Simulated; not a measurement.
# Pd2YSi2NdBi2O4Br, PBE: a self-consistent calculation at fixed positions

Program: an electronic-structure code (development build), plane waves with its own PAW datasets. The cell is a stack of two films. It was generated, and needn't be a real material.

## Input

Lengths are in Å, energies in eV and positions fractional. Keys for the starting density, mixing and convergence are left out.

```yaml
crystal:
  lattice:
    - [3.999838, -0.101187, -0.07379]
    - [1.243235, -8.703103, 0.197998]
    - [-0.132304, -0.18346, 7.173978]
  atoms:
    - { symbol: Pd, position: [0.665296, 0.645369, 0.079016] }
    - { symbol: Pd, position: [0.31452, 0.441726, 0.258389] }
    - { symbol: "Y", position: [0.565575, 0.027791, 0.183278] }
    - { symbol: Si, position: [0.814125, 0.3261, 0.151607] }
    - { symbol: Si, position: [0.131759, 0.723381, 0.204122] }
    - { symbol: Nd, position: [0.08705, 0.615601, 0.555721] }
    - { symbol: Bi, position: [0.512787, 0.321631, 0.848242] }
    - { symbol: Bi, position: [0.543618, 0.906898, 0.815321] }
    - { symbol: O, position: [0.090416, 0.423972, 0.830014] }
    - { symbol: O, position: [0.576606, 0.460606, 0.547155] }
    - { symbol: O, position: [0.067114, 0.751453, 0.838841] }
    - { symbol: O, position: [0.518468, 0.763575, 0.546284] }
    - { symbol: Br, position: [0.067941, 0.099143, 0.519766] }
kpoints:
  mp_grid: { grid: [5, 2, 3], shift: [0.5, 0.5, 0.5] }
magnetization:
  spin_polarized: false
scf:
  occupations: { method: fermi_dirac }
  lower_state_search: "off"
hamiltonian:
  pseudopotentials: { kind: paw }
  xc: pbe
basis:
  ecutwfc: 420
```

## Result

- Free energy: -56240.1891 eV per cell, -4326.1684 eV per atom (its zero depends on the PAW datasets)
- Energy extrapolated to zero smearing: -56239.8896 eV per cell
- Valence electrons: 130
- k-points at the start of the run: 15
- Spin: not polarised

Electrons near each atom are the smooth valence density's integral over a sphere (radii in Å: Pd 1.40, Y 1.40, Si 1.40, Nd 1.40, Bi 1.40, O 0.95, Br 1.40). The spheres may overlap, only waves up to 11 Å⁻¹ are summed, and the values aren't ionic charges.

| Atom | Electrons |
|---|---|
| Pd 1 | 17.42 |
| Pd 2 | 17.50 |
| Y 3 | 8.77 |
| Si 4 | 3.53 |
| Si 5 | 3.56 |
| Nd 6 | 11.67 |
| Bi 7 | 13.38 |
| Bi 8 | 12.73 |
| O 9 | 5.82 |
| O 10 | 5.56 |
| O 11 | 5.53 |
| O 12 | 5.54 |
| Br 13 | 6.04 |

Long-wave Fourier components of the smooth valence density, as its integral over the cell times exp(-iG·r), in electrons:

| h k l | d, Å | Re | Im |
|---|---|---|---|
| 0 1 0 | 8.660 | -27.9 | 13.4 |
| 0 0 1 | 7.163 | 10.6 | 2.07 |
| 0 1 1 | 5.666 | -1.92 | 10.6 |
| 0 1 -1 | 5.384 | 4.75 | -9.54 |
| 0 2 0 | 4.330 | 7.78 | 6.50 |
| 1 0 0 | 3.942 | -25.5 | -2.33 |
| 1 1 0 | 3.839 | -11.5 | 13.5 |
| 0 2 1 | 3.794 | -21.2 | -8.06 |
| 0 2 -1 | 3.623 | 7.11 | 19.8 |
| 0 0 2 | 3.582 | -8.00 | -4.28 |
| 1 0 -1 | 3.521 | -10.0 | 9.88 |
| 1 1 -1 | 3.413 | -12.7 | -0.91 |
| 1 0 1 | 3.391 | -14.2 | 17.2 |
| 1 -1 0 | 3.381 | 5.79 | 7.18 |

This state isn't known to be the ground state.
